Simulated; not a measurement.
# O8Cl2Bi4Dy2, PBE: a self-consistent calculation at fixed positions

Program: an electronic-structure code (development build), plane waves with its own PAW datasets. The cell is a slab in vacuum. It was generated, and needn't be a real material.

## Input

Lengths are in Å, energies in eV and positions fractional. Keys for the starting density, mixing and convergence are left out.

```yaml
crystal:
  lattice:
    - [3.793321, 0.0, 0.0]
    - [0.218952, -8.741796, 0.0]
    - [0.0, 0.0, 16.635449]
  atoms:
    - { symbol: O, position: [0.488966, 0.84882, 0.057826] }
    - { symbol: O, position: [0.546838, 0.867404, 0.290665] }
    - { symbol: O, position: [0.990518, 0.846808, 0.169121] }
    - { symbol: O, position: [0.070523, 0.859752, 0.405566] }
    - { symbol: O, position: [0.501737, 0.164874, 0.063075] }
    - { symbol: O, position: [0.525779, 0.171734, 0.286206] }
    - { symbol: O, position: [0.037452, 0.184943, 0.170588] }
    - { symbol: O, position: [0.073839, 0.192091, 0.407449] }
    - { symbol: Cl, position: [0.992121, 0.510555, 0.056615] }
    - { symbol: Cl, position: [0.040478, 0.500327, 0.287425] }
    - { symbol: Bi, position: [0.533244, 0.71625, 0.181069] }
    - { symbol: Bi, position: [0.508381, 0.731713, 0.401143] }
    - { symbol: Bi, position: [0.505442, 0.296019, 0.170151] }
    - { symbol: Bi, position: [0.583171, 0.30417, 0.396557] }
    - { symbol: Dy, position: [0.000233, 0.000379, 0.055671] }
    - { symbol: Dy, position: [0.043921, 0.017004, 0.289394] }
kpoints:
  mp_grid: { grid: [5, 2, 1], shift: [0.5, 0.5, 0.0] }
magnetization:
  spin_polarized: false
scf:
  occupations: { method: fermi_dirac }
  lower_state_search: "off"
hamiltonian:
  pseudopotentials: { kind: paw }
  xc: pbe
basis:
  ecutwfc: 420
```

## Result

- Free energy: -77492.9071 eV per cell, -4843.3067 eV per atom (its zero depends on the PAW datasets)
- Energy extrapolated to zero smearing: -77492.1812 eV per cell
- Valence electrons: 162
- k-points at the start of the run: 5
- Spin: not polarised

Electrons near each atom are the smooth valence density's integral over a sphere (radii in Å: O 0.95, Cl 1.28, Bi 1.40, Dy 1.40). The spheres may overlap, only waves up to 11 Å⁻¹ are summed, and the values aren't ionic charges.

| Atom | Electrons |
|---|---|
| O 1 | 5.55 |
| O 2 | 5.71 |
| O 3 | 5.69 |
| O 4 | 5.66 |
| O 5 | 5.60 |
| O 6 | 5.71 |
| O 7 | 5.73 |
| O 8 | 5.66 |
| Cl 9 | 6.12 |
| Cl 10 | 6.20 |
| Bi 11 | 12.73 |
| Bi 12 | 12.87 |
| Bi 13 | 12.95 |
| Bi 14 | 12.81 |
| Dy 15 | 17.85 |
| Dy 16 | 17.95 |

Long-wave Fourier components of the smooth valence density, as its integral over the cell times exp(-iG·r), in electrons:

| h k l | d, Å | Re | Im |
|---|---|---|---|
| 0 0 1 | 16.635 | 12.4 | -111 |
| 0 1 0 | 8.742 | 35.7 | -3.30 |
| 0 0 2 | 8.318 | -14.5 | -2.10 |
| 0 1 1 | 7.738 | 8.69 | -23.1 |
| 0 1 -1 | 7.738 | 14.9 | 22.9 |
| 0 1 2 | 6.026 | -1.17 | -0.84 |
| 0 1 -2 | 6.026 | -1.23 | 4.95 |
| 0 0 3 | 5.545 | 14.1 | -33.7 |
| 0 1 3 | 4.683 | 18.4 | -4.39 |
| 0 1 -3 | 4.683 | 18.7 | 2.63 |
| 0 2 0 | 4.371 | -14.3 | 5.65 |
| 0 2 1 | 4.227 | 21.8 | 9.89 |
| 0 2 -1 | 4.227 | 15.9 | -15.8 |
| 0 0 4 | 4.159 | -13.6 | -7.82 |

This state isn't known to be the ground state.
